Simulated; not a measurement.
# NiO, PBE +U: a self-consistent calculation at fixed positions

Program: an electronic-structure code (development build), plane waves with its own PAW datasets. The cell is a known structure type with other elements put in, at an estimated volume. It was generated, and needn't be a real material.

## Input

Lengths are in Å, energies in eV and positions fractional. Keys for the starting density, mixing and convergence are left out.

```yaml
crystal:
  lattice:
    - [0.0, 2.07587048, 2.07587048]
    - [2.07587048, 0.0, 2.07587048]
    - [2.07587048, 2.07587048, 0.0]
  atoms:
    - { symbol: Ni, position: [0.0, 0.0, 0.0], spin: 2.0 }
    - { symbol: O, position: [0.5, 0.5, 0.5] }
kpoints:
  mp_grid: { grid: [7, 7, 7], shift: [0.0, 0.0, 0.0] }
magnetization:
  spin_polarized: true
scf:
  occupations: { method: fermi_dirac }
hamiltonian:
  pseudopotentials: { kind: paw }
  xc: pbe
  hubbard:
    sites: [{ species: Ni, l: d, u_eff: 1.19 }]
    projectors: all-electron-ortho-atomic
basis:
  ecutwfc: 420
```

## Result

- Free energy: -6405.4058 eV per cell, -3202.7029 eV per atom (its zero depends on the PAW datasets)
- Energy extrapolated to zero smearing: -6405.3994 eV per cell
- Valence electrons: 24
- k-points at the start of the run: 20
- Spin: collinear
- Total spin moment of the cell: about 1.9 μB

Electrons near each atom are the smooth valence density's integral over a sphere (radii in Å: Ni 1.38, O 0.95). The spheres may overlap, only waves up to 11 Å⁻¹ are summed, and the values aren't ionic charges. The spin moments are the program's own, from other spheres that don't overlap.

| Atom | Electrons | Spin moment, μB |
|---|---|---|
| Ni 1 | 17.77 | 1.57 |
| O 2 | 5.71 | 0.30 |

Eigenvalues of the Hubbard occupation matrices (spin up; spin down):

- Ni 1 3d: 0.99 0.99 1.00 1.00 1.00; 0.21 0.21 0.99 0.99 0.99

Long-wave Fourier components of the smooth valence density, as its integral over the cell times exp(-iG·r), in electrons:

| h k l | d, Å | Re | Im |
|---|---|---|---|
| 0 0 1 | 2.397 | 8.22 | 0.00 |
| 0 1 0 | 2.397 | 8.22 | 0.00 |
| 1 0 0 | 2.397 | 8.22 | 0.00 |
| 1 1 1 | 2.397 | 8.22 | 0.00 |
| 0 1 1 | 2.076 | 14.0 | 0.00 |
| 1 0 1 | 2.076 | 14.0 | 0.00 |
| 1 1 0 | 2.076 | 14.0 | 0.00 |
| 0 1 -1 | 1.468 | 9.38 | 0.00 |
| 1 0 -1 | 1.468 | 9.38 | 0.00 |
| 1 1 2 | 1.468 | 9.38 | 0.00 |
| 1 2 1 | 1.468 | 9.38 | 0.00 |
| 1 -1 0 | 1.468 | 9.38 | 0.00 |
| 2 1 1 | 1.468 | 9.38 | 0.00 |
| 0 1 2 | 1.252 | 4.96 | 0.00 |

This state isn't known to be the ground state.
